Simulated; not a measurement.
# ScSi12, a composed functional: a self-consistent calculation at fixed positions

Program: an electronic-structure code (development build), plane waves with its own PAW datasets. The cell is a known structure type with other elements put in, then strained and with its atoms displaced. It was generated, and needn't be a real material.

## Input

Lengths are in Å, energies in eV and positions fractional. Keys for the starting density, mixing and convergence are left out.

```yaml
crystal:
  lattice:
    - [-0.001501, 4.779848, 4.746488]
    - [4.785817, -0.003152, 4.74814]
    - [4.781319, 4.777002, 0.001345]
  atoms:
    - { symbol: Sc, position: [0.939293, 0.029341, 0.042563] }
    - { symbol: Si, position: [0.845286, 0.510032, 0.514485] }
    - { symbol: Si, position: [0.874408, 0.466826, 0.167914] }
    - { symbol: Si, position: [0.495974, 0.83108, 0.163212] }
    - { symbol: Si, position: [0.507329, 0.813937, 0.474988] }
    - { symbol: Si, position: [0.201358, 0.507697, 0.490943] }
    - { symbol: Si, position: [0.484991, 0.151341, 0.521302] }
    - { symbol: Si, position: [0.530715, 0.158249, 0.800993] }
    - { symbol: Si, position: [0.176817, 0.498886, 0.850723] }
    - { symbol: Si, position: [0.161309, 0.874092, 0.486344] }
    - { symbol: Si, position: [0.490182, 0.523249, 0.852193] }
    - { symbol: Si, position: [0.51384, 0.494318, 0.151232] }
    - { symbol: Si, position: [0.784571, 0.193435, 0.515961] }
kpoints:
  mp_grid: { grid: [3, 3, 3], shift: [0.5, 0.5, 0.0] }
magnetization:
  spin_polarized: false
scf:
  occupations: { method: fermi_dirac, width: 0.0168 }
  lower_state_search: "off"
hamiltonian:
  pseudopotentials: { kind: paw }
  xc:
    exchange: { pbe: { weight: 1.0, kappa: 0.84, mu: 0.2543 } }
    correlation: pbesol
basis:
  ecutwfc: 420
```

## Result

- Free energy: -9860.2373 eV per cell, -758.4798 eV per atom (its zero depends on the PAW datasets)
- Energy extrapolated to zero smearing: -9860.2317 eV per cell
- Valence electrons: 59
- k-points at the start of the run: 14
- Spin: not polarised

Electrons near each atom are the smooth valence density's integral over a sphere (radii in Å: Sc 1.40, Si 1.40). The spheres may overlap, only waves up to 11 Å⁻¹ are summed, and the values aren't ionic charges.

| Atom | Electrons |
|---|---|
| Sc 1 | 9.22 |
| Si 2 | 3.86 |
| Si 3 | 4.00 |
| Si 4 | 4.06 |
| Si 5 | 4.30 |
| Si 6 | 4.04 |
| Si 7 | 4.18 |
| Si 8 | 4.44 |
| Si 9 | 4.01 |
| Si 10 | 3.94 |
| Si 11 | 4.12 |
| Si 12 | 4.19 |
| Si 13 | 4.59 |

Long-wave Fourier components of the smooth valence density, as its integral over the cell times exp(-iG·r), in electrons:

| h k l | d, Å | Re | Im |
|---|---|---|---|
| 0 1 0 | 5.512 | 0.70 | -1.91 |
| 1 0 0 | 5.509 | -0.75 | 3.26 |
| 1 1 1 | 5.507 | 0.68 | -0.64 |
| 0 0 1 | 5.505 | 0.60 | -2.25 |
| 0 1 1 | 4.784 | 6.95 | -2.97 |
| 1 0 1 | 4.780 | 8.15 | 0.05 |
| 1 1 0 | 4.747 | 8.62 | 1.46 |
| 1 -1 0 | 3.384 | 0.67 | 4.23 |
| 1 1 2 | 3.379 | 3.24 | -2.11 |
| 1 2 1 | 3.371 | 0.90 | -1.11 |
| 1 0 -1 | 3.369 | 2.57 | 4.53 |
| 0 1 -1 | 3.368 | 1.44 | 0.64 |
| 2 1 1 | 3.368 | 2.48 | 2.83 |
| 0 2 1 | 2.884 | 9.24 | -3.26 |

This state isn't known to be the ground state.
